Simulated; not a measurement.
# Os2Si2La, LDA: a self-consistent calculation at fixed positions

Program: an electronic-structure code (development build), plane waves with its own PAW datasets. The cell matches entry 1538243 of the Crystallography Open Database, at 0.976 times its volume per atom.

## Input

Lengths are in Å, energies in eV and positions fractional. Keys for the starting density, mixing and convergence are left out.

```yaml
crystal:
  lattice:
    - [0.0, 4.165866, 0.0]
    - [4.165866, 0.0, 0.0]
    - [2.082933, 2.082933, -4.990161]
  atoms:
    - { symbol: Os, position: [0.75, 0.25, 0.5] }
    - { symbol: Os, position: [0.25, 0.75, 0.5] }
    - { symbol: Si, position: [0.375, 0.375, 0.25] }
    - { symbol: Si, position: [0.625, 0.625, 0.75] }
    - { symbol: La, position: [0.0, 0.0, 0.0] }
kpoints:
  mp_grid: { grid: [5, 5, 4], shift: [0.5, 0.5, 0.5] }
magnetization:
  spin_polarized: false
scf:
  occupations: { method: gaussian, width: 0.036 }
  lower_state_search: "off"
hamiltonian:
  pseudopotentials: { kind: paw }
  xc: lda
basis:
  ecutwfc: 420
```

## Result

- Free energy: -29533.8127 eV per cell, -5906.7625 eV per atom (its zero depends on the PAW datasets)
- Energy extrapolated to zero smearing: -29533.8113 eV per cell
- Valence electrons: 51
- k-points at the start of the run: 30
- Spin: not polarised

Electrons near each atom are the smooth valence density's integral over a sphere (radii in Å: Os 1.40, Si 1.40, La 1.40). The spheres may overlap, only waves up to 11 Å⁻¹ are summed, and the values aren't ionic charges.

| Atom | Electrons |
|---|---|
| Os 1 | 15.09 |
| Os 2 | 15.09 |
| Si 3 | 4.01 |
| Si 4 | 4.01 |
| La 5 | 8.30 |

Long-wave Fourier components of the smooth valence density, as its integral over the cell times exp(-iG·r), in electrons:

| h k l | d, Å | Re | Im |
|---|---|---|---|
| 0 0 1 | 4.990 | -18.5 | 0.00 |
| 0 1 0 | 3.844 | 3.13 | 0.00 |
| 0 1 1 | 3.844 | 3.13 | 0.00 |
| 1 0 0 | 3.844 | 3.13 | 0.00 |
| 1 0 1 | 3.844 | 3.13 | 0.00 |
| 1 1 1 | 2.946 | -11.9 | 0.00 |
| 1 -1 0 | 2.946 | -11.9 | 0.00 |
| 0 1 2 | 2.600 | 3.99 | 0.00 |
| 0 1 -1 | 2.600 | 3.99 | 0.00 |
| 1 0 2 | 2.600 | 3.99 | 0.00 |
| 1 0 -1 | 2.600 | 3.99 | 0.00 |
| 1 1 0 | 2.537 | 17.7 | 0.00 |
| 1 1 2 | 2.537 | 17.7 | 0.00 |
| 1 -1 1 | 2.537 | 17.7 | 0.00 |

This state isn't known to be the ground state.
